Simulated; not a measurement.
# In2Ce4Ge4, PBE: a self-consistent calculation at fixed positions

Program: an electronic-structure code (development build), plane waves with its own PAW datasets. The cell matches entry 1536963 of the Crystallography Open Database, at 0.997 times its volume per atom.

## Input

Lengths are in Å, energies in eV and positions fractional. Keys for the starting density, mixing and convergence are left out.

```yaml
crystal:
  lattice:
    - [7.555901, 0.0, 0.0]
    - [0.0, 7.555901, 0.0]
    - [0.0, 0.0, 4.376888]
  atoms:
    - { symbol: In, position: [0.0, 0.0, 0.0] }
    - { symbol: In, position: [0.5, 0.5, 0.0] }
    - { symbol: Ce, position: [0.17965, 0.67965, 0.5] }
    - { symbol: Ce, position: [0.32035, 0.17965, 0.5] }
    - { symbol: Ce, position: [0.82035, 0.32035, 0.5] }
    - { symbol: Ce, position: [0.67965, 0.82035, 0.5] }
    - { symbol: Ge, position: [0.38192, 0.88192, 0.0] }
    - { symbol: Ge, position: [0.11808, 0.38192, 0.0] }
    - { symbol: Ge, position: [0.61808, 0.11808, 0.0] }
    - { symbol: Ge, position: [0.88192, 0.61808, 0.0] }
kpoints:
  mp_grid: { grid: [3, 3, 4], shift: [0.0, 0.0, 0.0] }
magnetization:
  spin_polarized: false
scf:
  occupations: { method: fermi_dirac }
  lower_state_search: "off"
hamiltonian:
  pseudopotentials: { kind: paw }
  xc: pbe
basis:
  ecutwfc: 420
```

## Result

- Free energy: -54684.8080 eV per cell, -5468.4808 eV per atom (its zero depends on the PAW datasets)
- Energy extrapolated to zero smearing: -54684.3480 eV per cell
- Valence electrons: 130
- k-points at the start of the run: 9
- Spin: not polarised

Electrons near each atom are the smooth valence density's integral over a sphere (radii in Å: In 1.40, Ce 1.40, Ge 1.40). The spheres may overlap, only waves up to 11 Å⁻¹ are summed, and the values aren't ionic charges.

| Atom | Electrons |
|---|---|
| In 1 | 11.46 |
| In 2 | 11.46 |
| Ce 3 | 9.34 |
| Ce 4 | 9.34 |
| Ce 5 | 9.34 |
| Ce 6 | 9.34 |
| Ge 7 | 13.04 |
| Ge 8 | 13.04 |
| Ge 9 | 13.04 |
| Ge 10 | 13.04 |

Long-wave Fourier components of the smooth valence density, as its integral over the cell times exp(-iG·r), in electrons:

| h k l | d, Å | Re | Im |
|---|---|---|---|
| 1 1 0 | 5.343 | -11.6 | 0.00 |
| 1 -1 0 | 5.343 | -11.6 | 0.00 |
| 0 0 1 | 4.377 | 36.3 | 0.00 |
| 0 2 0 | 3.778 | 5.81 | 0.00 |
| 2 0 0 | 3.778 | 5.81 | 0.00 |
| 1 1 1 | 3.386 | -1.77 | 0.00 |
| 1 1 -1 | 3.386 | -1.77 | 0.00 |
| 1 -1 1 | 3.386 | -1.77 | 0.00 |
| 1 -1 -1 | 3.386 | -1.77 | 0.00 |
| 1 2 0 | 3.379 | 12.7 | 0.00 |
| 1 -2 0 | 3.379 | -12.7 | 0.00 |
| 2 1 0 | 3.379 | -12.7 | 0.00 |
| 2 -1 0 | 3.379 | 12.7 | 0.00 |
| 0 2 1 | 2.860 | 28.1 | 0.00 |

This state isn't known to be the ground state.
